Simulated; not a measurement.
# Pt4As4, r2SCAN: a self-consistent calculation at fixed positions

Program: an electronic-structure code (development build), plane waves with its own PAW datasets. The cell is a known structure type with other elements put in, then strained and with its atoms displaced. It was generated, and needn't be a real material.

## Input

Lengths are in Å, energies in eV and positions fractional. Keys for the starting density, mixing and convergence are left out.

```yaml
crystal:
  lattice:
    - [3.68439, -0.02371, -0.051374]
    - [-1.862728, 3.2288, 0.027254]
    - [-0.17183, 0.006055, 11.688164]
  atoms:
    - { symbol: Pt, position: [0.404518, 0.708199, 0.135569] }
    - { symbol: Pt, position: [0.636639, 0.362685, 0.644869] }
    - { symbol: Pt, position: [0.414838, 0.722522, 0.377035] }
    - { symbol: Pt, position: [0.658164, 0.302639, 0.870102] }
    - { symbol: As, position: [0.00992, 0.008914, 0.986803] }
    - { symbol: As, position: [0.957698, 0.980784, 0.493893] }
    - { symbol: As, position: [0.667713, 0.302806, 0.248419] }
    - { symbol: As, position: [0.331787, 0.637266, 0.743637] }
kpoints:
  mp_grid: { grid: [6, 6, 2], shift: [0.0, 0.5, 0.5] }
magnetization:
  spin_polarized: false
scf:
  occupations: { method: cold, width: 0.1054 }
  lower_state_search: "off"
hamiltonian:
  pseudopotentials: { kind: paw }
  xc: r2scan
basis:
  ecutwfc: 500
```

## Result

- Free energy: -69605.1639 eV per cell, -8700.6455 eV per atom (its zero depends on the PAW datasets)
- Energy extrapolated to zero smearing: -69605.1631 eV per cell
- Valence electrons: 132
- k-points at the start of the run: 36
- Spin: not polarised

Electrons near each atom are the smooth valence density's integral over a sphere (radii in Å: Pt 1.40, As 1.40). The spheres may overlap, only waves up to 11 Å⁻¹ are summed, and the values aren't ionic charges.

| Atom | Electrons |
|---|---|
| Pt 1 | 17.14 |
| Pt 2 | 17.31 |
| Pt 3 | 17.35 |
| Pt 4 | 17.26 |
| As 5 | 14.21 |
| As 6 | 14.41 |
| As 7 | 14.43 |
| As 8 | 14.59 |

Long-wave Fourier components of the smooth valence density, as its integral over the cell times exp(-iG·r), in electrons:

| h k l | d, Å | Re | Im |
|---|---|---|---|
| 0 0 1 | 11.685 | -0.23 | 1.80 |
| 0 0 2 | 5.842 | -6.57 | 2.47 |
| 0 0 3 | 3.895 | 0.64 | -1.69 |
| 0 1 0 | 3.217 | -5.58 | 1.64 |
| 1 -1 0 | 3.214 | -6.42 | 4.58 |
| 1 0 0 | 3.179 | -22.9 | 8.10 |
| 1 -1 -1 | 3.119 | -16.5 | -4.77 |
| 0 1 1 | 3.102 | 14.7 | -12.9 |
| 0 1 -1 | 3.101 | -11.3 | 2.73 |
| 1 0 -1 | 3.086 | 5.85 | -5.65 |
| 1 -1 1 | 3.079 | 10.0 | 1.12 |
| 1 0 1 | 3.049 | -2.57 | 2.25 |
| 0 0 4 | 2.921 | -2.18 | 13.9 |
| 1 -1 -2 | 2.847 | 31.1 | 3.97 |

This state isn't known to be the ground state.
